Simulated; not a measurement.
# AuBr, a composed functional: a self-consistent calculation at fixed positions

Program: an electronic-structure code (development build), plane waves with its own PAW datasets. The cell is a known structure type with other elements put in, at an estimated volume. It was generated, and needn't be a real material.

## Input

Lengths are in Å, energies in eV and positions fractional. Keys for the starting density, mixing and convergence are left out.

```yaml
crystal:
  lattice:
    - [3.788786, 0.0, 0.0]
    - [0.0, 3.788786, 0.0]
    - [0.0, 0.0, 3.788786]
  atoms:
    - { symbol: Au, position: [0.0, 0.0, 0.0] }
    - { symbol: Br, position: [0.5, 0.5, 0.5] }
kpoints:
  mp_grid: { grid: [5, 5, 5], shift: [0.5, 0.5, 0.5] }
magnetization:
  spin_polarized: false
scf:
  occupations: { method: fermi_dirac }
  lower_state_search: "off"
hamiltonian:
  pseudopotentials: { kind: paw }
  xc:
    exchange: { pbe: { weight: 1.0, kappa: 0.92, mu: 0.1114 } }
    correlation: { pbe: { weight: 1.0, beta: 0.0515 } }
basis:
  ecutwfc: 420
```

## Result

- Free energy: -15709.3315 eV per cell, -7854.6658 eV per atom (its zero depends on the PAW datasets)
- Energy extrapolated to zero smearing: -15709.3230 eV per cell
- Valence electrons: 26
- k-points at the start of the run: 10
- Spin: not polarised

Electrons near each atom are the smooth valence density's integral over a sphere (radii in Å: Au 1.40, Br 1.40). The spheres may overlap, only waves up to 11 Å⁻¹ are summed, and the values aren't ionic charges.

| Atom | Electrons |
|---|---|
| Au 1 | 17.43 |
| Br 2 | 5.85 |

Long-wave Fourier components of the smooth valence density, as its integral over the cell times exp(-iG·r), in electrons:

| h k l | d, Å | Re | Im |
|---|---|---|---|
| 0 0 1 | 3.789 | 9.86 | 0.00 |
| 0 1 0 | 3.789 | 9.86 | 0.00 |
| 1 0 0 | 3.789 | 9.86 | 0.00 |
| 0 1 1 | 2.679 | 12.7 | 0.00 |
| 0 1 -1 | 2.679 | 12.7 | 0.00 |
| 1 0 1 | 2.679 | 12.7 | 0.00 |
| 1 0 -1 | 2.679 | 12.7 | 0.00 |
| 1 1 0 | 2.679 | 12.7 | 0.00 |
| 1 -1 0 | 2.679 | 12.7 | 0.00 |
| 1 1 1 | 2.188 | 7.10 | 0.00 |
| 1 1 -1 | 2.188 | 7.10 | 0.00 |
| 1 -1 1 | 2.188 | 7.10 | 0.00 |
| 1 -1 -1 | 2.188 | 7.10 | 0.00 |
| 0 0 2 | 1.894 | 7.05 | 0.00 |

This state isn't known to be the ground state.
